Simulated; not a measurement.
# YbOs2Si2, PBE: a self-consistent calculation at fixed positions

Program: an electronic-structure code (development build), plane waves with its own PAW datasets. The cell matches entry 1538237 of the Crystallography Open Database, at 1.046 times its volume per atom.

## Input

Lengths are in Å, energies in eV and positions fractional. Keys for the starting density, mixing and convergence are left out.

```yaml
crystal:
  lattice:
    - [0.0, 4.177362, 0.0]
    - [4.177362, 0.0, 0.0]
    - [2.088681, 2.088681, -4.88056]
  atoms:
    - { symbol: Yb, position: [0.0, 0.0, 0.0] }
    - { symbol: Os, position: [0.75, 0.25, 0.5] }
    - { symbol: Os, position: [0.25, 0.75, 0.5] }
    - { symbol: Si, position: [0.375, 0.375, 0.25] }
    - { symbol: Si, position: [0.625, 0.625, 0.75] }
kpoints:
  mp_grid: { grid: [5, 5, 4], shift: [0.5, 0.5, 0.0] }
magnetization:
  spin_polarized: false
scf:
  occupations: { method: fermi_dirac }
  lower_state_search: "off"
hamiltonian:
  pseudopotentials: { kind: paw }
  xc: pbe
basis:
  ecutwfc: 420
```

## Result

- Free energy: -37838.7325 eV per cell, -7567.7465 eV per atom (its zero depends on the PAW datasets)
- Energy extrapolated to zero smearing: -37838.6279 eV per cell
- Valence electrons: 64
- k-points at the start of the run: 33
- Spin: not polarised

Electrons near each atom are the smooth valence density's integral over a sphere (radii in Å: Yb 1.40, Os 1.40, Si 1.40). The spheres may overlap, only waves up to 11 Å⁻¹ are summed, and the values aren't ionic charges.

| Atom | Electrons |
|---|---|
| Yb 1 | 22.02 |
| Os 2 | 15.05 |
| Os 3 | 15.05 |
| Si 4 | 4.03 |
| Si 5 | 4.03 |

Long-wave Fourier components of the smooth valence density, as its integral over the cell times exp(-iG·r), in electrons:

| h k l | d, Å | Re | Im |
|---|---|---|---|
| 0 0 1 | 4.881 | -5.35 | 0.00 |
| 0 1 0 | 3.841 | 16.0 | 0.00 |
| 0 1 1 | 3.841 | 16.0 | 0.00 |
| 1 0 0 | 3.841 | 16.0 | 0.00 |
| 1 0 1 | 3.841 | 16.0 | 0.00 |
| 1 1 1 | 2.954 | 0.44 | 0.00 |
| 1 -1 0 | 2.954 | 0.44 | 0.00 |
| 0 1 2 | 2.567 | 15.7 | 0.00 |
| 0 1 -1 | 2.567 | 15.7 | 0.00 |
| 1 0 2 | 2.567 | 15.7 | 0.00 |
| 1 0 -1 | 2.567 | 15.7 | 0.00 |
| 1 1 0 | 2.527 | 29.4 | 0.00 |
| 1 1 2 | 2.527 | 29.4 | 0.00 |
| 1 -1 1 | 2.527 | 29.4 | 0.00 |

This state isn't known to be the ground state.
